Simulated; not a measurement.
# Si8Ru8Er4, PBE: a self-consistent calculation at fixed positions

Program: an electronic-structure code (development build), plane waves with its own PAW datasets. The cell is a slab in vacuum. It was generated, and needn't be a real material.

## Input

Lengths are in Å, energies in eV and positions fractional. Keys for the starting density, mixing and convergence are left out.

```yaml
crystal:
  lattice:
    - [4.045415, 0.0, 0.0]
    - [0.142817, 4.131063, 0.0]
    - [0.0, 0.0, 28.937081]
  atoms:
    - { symbol: Si, position: [0.59058, 0.459805, 0.062054] }
    - { symbol: Si, position: [0.049386, 0.944581, 0.232479] }
    - { symbol: Si, position: [0.650724, 0.461775, 0.398199] }
    - { symbol: Si, position: [0.187687, 0.988116, 0.563656] }
    - { symbol: Si, position: [0.076923, 0.948692, 0.147823] }
    - { symbol: Si, position: [0.587651, 0.419215, 0.311209] }
    - { symbol: Si, position: [0.13969, 0.995145, 0.48375] }
    - { symbol: Si, position: [0.657792, 0.465316, 0.646635] }
    - { symbol: Ru, position: [0.065754, 0.451496, 0.099378] }
    - { symbol: Ru, position: [0.58948, 0.933346, 0.267445] }
    - { symbol: Ru, position: [0.139378, 0.448896, 0.436309] }
    - { symbol: Ru, position: [0.649283, 0.992164, 0.609166] }
    - { symbol: Ru, position: [0.592154, 0.957539, 0.10324] }
    - { symbol: Ru, position: [0.10491, 0.444924, 0.272273] }
    - { symbol: Ru, position: [0.62809, 0.002582, 0.428376] }
    - { symbol: Ru, position: [0.162781, 0.474127, 0.60946] }
    - { symbol: Er, position: [0.071344, 0.92793, 0.020188] }
    - { symbol: Er, position: [0.598837, 0.420116, 0.186437] }
    - { symbol: Er, position: [0.130086, 0.95884, 0.353204] }
    - { symbol: Er, position: [0.63463, 0.408014, 0.519357] }
kpoints:
  mp_grid: { grid: [5, 4, 1], shift: [0.0, 0.0, 0.0] }
magnetization:
  spin_polarized: false
scf:
  occupations: { method: fermi_dirac }
  lower_state_search: "off"
hamiltonian:
  pseudopotentials: { kind: paw }
  xc: pbe
basis:
  ecutwfc: 420
```

## Result

- Free energy: -100470.2421 eV per cell, -5023.5121 eV per atom (its zero depends on the PAW datasets)
- Energy extrapolated to zero smearing: -100468.9746 eV per cell
- Valence electrons: 248
- k-points at the start of the run: 11
- Spin: not polarised

Electrons near each atom are the smooth valence density's integral over a sphere (radii in Å: Si 1.40, Ru 1.40, Er 1.40). The spheres may overlap, only waves up to 11 Å⁻¹ are summed, and the values aren't ionic charges.

| Atom | Electrons |
|---|---|
| Si 1 | 4.07 |
| Si 2 | 4.34 |
| Si 3 | 4.51 |
| Si 4 | 3.96 |
| Si 5 | 3.84 |
| Si 6 | 4.04 |
| Si 7 | 3.79 |
| Si 8 | 3.93 |
| Ru 9 | 15.51 |
| Ru 10 | 15.64 |
| Ru 11 | 15.53 |
| Ru 12 | 15.43 |
| Ru 13 | 15.48 |
| Ru 14 | 15.58 |
| Ru 15 | 15.57 |
| Ru 16 | 15.41 |
| Er 17 | 19.98 |
| Er 18 | 20.02 |
| Er 19 | 20.05 |
| Er 20 | 20.04 |

Long-wave Fourier components of the smooth valence density, as its integral over the cell times exp(-iG·r), in electrons:

| h k l | d, Å | Re | Im |
|---|---|---|---|
| 0 0 1 | 28.937 | -44.8 | -91.4 |
| 0 0 2 | 14.469 | 28.0 | -41.2 |
| 0 0 3 | 9.646 | 6.30 | -2.56 |
| 0 0 4 | 7.234 | -13.9 | -24.2 |
| 0 0 5 | 5.787 | 15.7 | -29.0 |
| 0 0 6 | 4.823 | -22.0 | 20.3 |
| 0 0 7 | 4.134 | 8.89 | -8.87 |
| 0 1 0 | 4.131 | 3.36 | -11.8 |
| 0 1 1 | 4.090 | 10.4 | 11.5 |
| 0 1 -1 | 4.090 | 14.5 | 20.7 |
| 1 0 0 | 4.043 | 0.64 | 3.04 |
| 1 0 1 | 4.004 | 13.5 | -5.24 |
| 1 0 -1 | 4.004 | 17.7 | -4.32 |
| 0 1 2 | 3.972 | -1.20 | 21.0 |

This state isn't known to be the ground state.
